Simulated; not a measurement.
# YKS2, PBE: a self-consistent calculation at fixed positions

Program: an electronic-structure code (development build), plane waves with its own PAW datasets. The cell matches entry 2105803 of the Crystallography Open Database, at 0.997 times its volume per atom.

## Input

Lengths are in Å, energies in eV and positions fractional. Keys for the starting density, mixing and convergence are left out.

```yaml
crystal:
  lattice:
    - [4.017055, 0.0, 0.0]
    - [-2.008528, 3.478874, 0.0]
    - [0.0, -2.319246, 7.286427]
  atoms:
    - { symbol: "Y", position: [0.5, 0.0, 0.5] }
    - { symbol: K, position: [0.0, 0.0, 0.0] }
    - { symbol: S, position: [0.23444, 0.46888, 0.70332] }
    - { symbol: S, position: [0.76556, 0.53112, 0.29668] }
kpoints:
  mp_grid: { grid: [5, 5, 3], shift: [0.0, 0.5, 0.0] }
magnetization:
  spin_polarized: false
scf:
  occupations: { method: fermi_dirac }
  lower_state_search: "off"
hamiltonian:
  pseudopotentials: { kind: paw }
  xc: pbe
basis:
  ecutwfc: 420
```

## Result

- Free energy: -7198.2366 eV per cell, -1799.5592 eV per atom (its zero depends on the PAW datasets)
- Energy extrapolated to zero smearing: -7198.2366 eV per cell
- Valence electrons: 32
- k-points at the start of the run: 24
- Spin: not polarised

Electrons near each atom are the smooth valence density's integral over a sphere (radii in Å: Y 1.40, K 1.40, S 1.32). The spheres may overlap, only waves up to 11 Å⁻¹ are summed, and the values aren't ionic charges.

| Atom | Electrons |
|---|---|
| Y 1 | 8.83 |
| K 2 | 7.86 |
| S 3 | 5.40 |
| S 4 | 5.40 |

Long-wave Fourier components of the smooth valence density, as its integral over the cell times exp(-iG·r), in electrons:

| h k l | d, Å | Re | Im |
|---|---|---|---|
| 0 0 1 | 7.286 | -4.55 | 0.00 |
| 0 0 2 | 3.643 | 6.24 | 0.00 |
| 0 1 -1 | 3.436 | 0.34 | 0.00 |
| 1 -1 0 | 3.436 | 0.34 | 0.00 |
| 1 0 0 | 3.436 | 0.34 | 0.00 |
| 0 1 0 | 3.315 | 5.09 | 0.00 |
| 1 0 -1 | 3.315 | 5.09 | 0.00 |
| 1 -1 1 | 3.315 | 5.09 | 0.00 |
| 0 1 -2 | 2.935 | 14.9 | 0.00 |
| 1 -1 -1 | 2.935 | 14.9 | 0.00 |
| 1 0 1 | 2.935 | 14.9 | 0.00 |
| 0 1 1 | 2.722 | 2.04 | 0.00 |
| 1 0 -2 | 2.722 | 2.04 | 0.00 |
| 1 -1 2 | 2.722 | 2.04 | 0.00 |

This state isn't known to be the ground state.
